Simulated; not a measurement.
# PtF6Os, PBE +U: a self-consistent calculation at fixed positions

Program: an electronic-structure code (development build), plane waves with its own PAW datasets. The cell is a known structure type with other elements put in, at an estimated volume. It was generated, and needn't be a real material.

## Input

Lengths are in Å, energies in eV and positions fractional. Keys for the starting density, mixing and convergence are left out.

```yaml
crystal:
  lattice:
    - [2.494747, 4.321022, 0.0]
    - [-2.494747, 4.321022, 0.0]
    - [0.0, -2.880681, 4.615452]
  atoms:
    - { symbol: Pt, position: [0.0, 0.0, 0.0] }
    - { symbol: F, position: [0.234, 0.644, 0.745] }
    - { symbol: F, position: [0.867, 0.234, 0.745] }
    - { symbol: F, position: [0.644, 0.867, 0.745] }
    - { symbol: F, position: [0.766, 0.356, 0.255] }
    - { symbol: F, position: [0.133, 0.766, 0.255] }
    - { symbol: F, position: [0.356, 0.133, 0.255] }
    - { symbol: Os, position: [0.5, 0.5, 0.5] }
kpoints:
  mp_grid: { grid: [5, 5, 4], shift: [0.5, 0.5, 0.0] }
magnetization:
  spin_polarized: true
scf:
  occupations: { method: fermi_dirac }
hamiltonian:
  pseudopotentials: { kind: paw }
  xc: pbe
  hubbard:
    projectors: all-electron-ortho-atomic
    sites: [{ species: Os, l: d, u_eff: 2.21 }]
    double_counting: amf
basis:
  ecutwfc: 420
```

## Result

- Free energy: -28749.2136 eV per cell, -3593.6517 eV per atom (its zero depends on the PAW datasets)
- Energy extrapolated to zero smearing: -28749.2032 eV per cell
- Valence electrons: 76
- k-points at the start of the run: 51
- Spin: collinear, with every site's spin moment under 0.01 μB

Electrons near each atom are the smooth valence density's integral over a sphere (radii in Å: Pt 1.40, F 0.96, Os 1.40). The spheres may overlap, only waves up to 11 Å⁻¹ are summed, and the values aren't ionic charges.

| Atom | Electrons |
|---|---|
| Pt 1 | 18.08 |
| F 2 | 6.83 |
| F 3 | 6.83 |
| F 4 | 6.83 |
| F 5 | 6.83 |
| F 6 | 6.83 |
| F 7 | 6.83 |
| Os 8 | 15.45 |

Eigenvalues of the Hubbard occupation matrices (spin up; spin down):

- Os 8 5d: 0.24 0.24 0.87 0.87 0.96; 0.24 0.24 0.87 0.87 0.96

Long-wave Fourier components of the smooth valence density, as its integral over the cell times exp(-iG·r), in electrons:

| h k l | d, Å | Re | Im |
|---|---|---|---|
| 0 0 1 | 4.615 | 0.61 | 0.00 |
| 0 1 0 | 4.125 | 3.65 | 0.00 |
| 1 1 -1 | 4.125 | 3.65 | 0.00 |
| 1 0 0 | 4.125 | 3.65 | 0.00 |
| 1 1 0 | 3.666 | 29.2 | 0.00 |
| 0 1 -1 | 3.666 | 29.2 | 0.00 |
| 1 0 -1 | 3.666 | 29.2 | 0.00 |
| 0 1 1 | 2.702 | 12.3 | 0.00 |
| 1 0 1 | 2.702 | 12.3 | 0.00 |
| 1 1 -2 | 2.702 | 12.3 | 0.00 |
| 1 2 -1 | 2.495 | 3.18 | 0.00 |
| 2 1 -1 | 2.495 | 3.18 | 0.00 |
| 1 -1 0 | 2.495 | 3.18 | 0.00 |
| 0 1 -2 | 2.332 | -0.24 | 0.00 |

This state isn't known to be the ground state.
